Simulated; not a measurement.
# Ge2Pt2Sr, a composed functional: a self-consistent calculation at fixed positions

Program: an electronic-structure code (development build), plane waves with its own PAW datasets. The cell is a known structure type with other elements put in, at an estimated volume. It was generated, and needn't be a real material.

## Input

Lengths are in Å, energies in eV and positions fractional. Keys for the starting density, mixing and convergence are left out.

```yaml
crystal:
  lattice:
    - [0.0, 4.319165, 0.0]
    - [4.319165, 0.0, 0.0]
    - [2.159582, 2.159582, -5.040598]
  atoms:
    - { symbol: Ge, position: [0.38, 0.38, 0.24] }
    - { symbol: Ge, position: [0.62, 0.62, 0.76] }
    - { symbol: Pt, position: [0.75, 0.25, 0.5] }
    - { symbol: Pt, position: [0.25, 0.75, 0.5] }
    - { symbol: Sr, position: [0.0, 0.0, 0.0] }
kpoints:
  mp_grid: { grid: [5, 5, 4], shift: [0.5, 0.5, 0.0] }
magnetization:
  spin_polarized: false
scf:
  occupations: { method: gaussian, width: 0.2709 }
  lower_state_search: "off"
hamiltonian:
  pseudopotentials: { kind: paw }
  xc: { exchange: rpbe, correlation: pbe }
basis:
  ecutwfc: 420
```

## Result

- Free energy: -37229.1964 eV per cell, -7445.8393 eV per atom (its zero depends on the PAW datasets)
- Energy extrapolated to zero smearing: -37229.1341 eV per cell
- Valence electrons: 74
- k-points at the start of the run: 33
- Spin: not polarised

Electrons near each atom are the smooth valence density's integral over a sphere (radii in Å: Ge 1.40, Pt 1.40, Sr 1.40). The spheres may overlap, only waves up to 11 Å⁻¹ are summed, and the values aren't ionic charges.

| Atom | Electrons |
|---|---|
| Ge 1 | 13.32 |
| Ge 2 | 13.32 |
| Pt 3 | 17.14 |
| Pt 4 | 17.14 |
| Sr 5 | 8.13 |

Long-wave Fourier components of the smooth valence density, as the integral over the cell of the density times exp(-iG·r), in electrons:

| h k l | d, Å | Re | Im |
|---|---|---|---|
| 0 0 1 | 5.041 | -21.1 | 0.00 |
| 0 1 0 | 3.970 | -10.0 | 0.00 |
| 0 1 1 | 3.970 | -9.99 | 0.00 |
| 1 0 0 | 3.970 | -10.0 | 0.00 |
| 1 0 1 | 3.970 | -9.99 | 0.00 |
| 1 1 1 | 3.054 | 2.09 | 0.00 |
| 1 -1 0 | 3.054 | 2.09 | 0.00 |
| 0 1 2 | 2.652 | 15.3 | 0.00 |
| 0 1 -1 | 2.652 | 15.3 | 0.00 |
| 1 0 2 | 2.652 | 15.3 | 0.00 |
| 1 0 -1 | 2.652 | 15.3 | 0.00 |
| 1 1 2 | 2.612 | 23.7 | 0.00 |
| 1 1 0 | 2.612 | 23.8 | 0.00 |
| 1 -1 1 | 2.612 | 23.8 | 0.00 |

This state isn't known to be the ground state.
